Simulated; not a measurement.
# Ru2In4Se8, r2SCAN: a self-consistent calculation at fixed positions

Program: an electronic-structure code (development build), plane waves with its own PAW datasets. The cell is a known structure type with other elements put in, at an estimated volume. It was generated, and needn't be a real material.

## Input

Lengths are in Å, energies in eV and positions fractional. Keys for the starting density, mixing and convergence are left out.

```yaml
crystal:
  lattice:
    - [0.0, 5.5733585, 5.5733585]
    - [5.5733585, 0.0, 5.5733585]
    - [5.5733585, 5.5733585, 0.0]
  atoms:
    - { symbol: Ru, position: [0.0, 0.0, 0.0] }
    - { symbol: Ru, position: [0.25, 0.25, 0.25] }
    - { symbol: In, position: [0.625, 0.625, 0.625] }
    - { symbol: In, position: [0.125, 0.625, 0.625] }
    - { symbol: In, position: [0.625, 0.625, 0.125] }
    - { symbol: In, position: [0.625, 0.125, 0.625] }
    - { symbol: Se, position: [0.384, 0.384, 0.384] }
    - { symbol: Se, position: [0.402, 0.866, 0.866] }
    - { symbol: Se, position: [0.384, 0.384, 0.848] }
    - { symbol: Se, position: [0.866, 0.402, 0.866] }
    - { symbol: Se, position: [0.848, 0.384, 0.384] }
    - { symbol: Se, position: [0.866, 0.866, 0.866] }
    - { symbol: Se, position: [0.384, 0.848, 0.384] }
    - { symbol: Se, position: [0.866, 0.866, 0.402] }
kpoints:
  mp_grid: { grid: [3, 3, 3], shift: [0.0, 0.0, 0.0] }
magnetization:
  spin_polarized: false
scf:
  occupations: { method: methfessel_paxton, width: 0.0327 }
  lower_state_search: "off"
hamiltonian:
  pseudopotentials: { kind: paw }
  xc: r2scan
basis:
  ecutwfc: 500
```

## Result

- Free energy: -78056.5136 eV per cell, -5575.4653 eV per atom (its zero depends on the PAW datasets)
- Energy extrapolated to zero smearing: -78056.5136 eV per cell
- Valence electrons: 212
- k-points at the start of the run: 4
- Spin: not polarised

Electrons near each atom are the smooth valence density's integral over a sphere (radii in Å: Ru 1.40, In 1.40, Se 1.40). The spheres may overlap, only waves up to 11 Å⁻¹ are summed, and the values aren't ionic charges.

| Atom | Electrons |
|---|---|
| Ru 1 | 14.82 |
| Ru 2 | 14.82 |
| In 3 | 11.49 |
| In 4 | 11.49 |
| In 5 | 11.49 |
| In 6 | 11.49 |
| Se 7 | 15.11 |
| Se 8 | 15.11 |
| Se 9 | 15.11 |
| Se 10 | 15.11 |
| Se 11 | 15.11 |
| Se 12 | 15.11 |
| Se 13 | 15.11 |
| Se 14 | 15.11 |

Long-wave Fourier components of the smooth valence density, as its integral over the cell times exp(-iG·r), in electrons:

| h k l | d, Å | Re | Im |
|---|---|---|---|
| 0 0 1 | 6.436 | -8.65 | 8.65 |
| 0 1 0 | 6.436 | -8.65 | 8.65 |
| 1 0 0 | 6.436 | -8.65 | 8.65 |
| 1 1 1 | 6.436 | -8.65 | -8.65 |
| 0 1 -1 | 3.941 | 24.6 | 0.00 |
| 1 0 -1 | 3.941 | 24.6 | 0.00 |
| 1 1 2 | 3.941 | 24.6 | 0.00 |
| 1 -1 0 | 3.941 | 24.6 | 0.00 |
| 1 2 1 | 3.941 | 24.6 | 0.00 |
| 2 1 1 | 3.941 | 24.6 | 0.00 |
| 0 1 2 | 3.361 | 20.3 | 20.3 |
| 0 2 1 | 3.361 | 20.3 | 20.3 |
| 1 0 2 | 3.361 | 20.3 | 20.3 |
| 1 1 -1 | 3.361 | 20.3 | -20.3 |

This state isn't known to be the ground state.
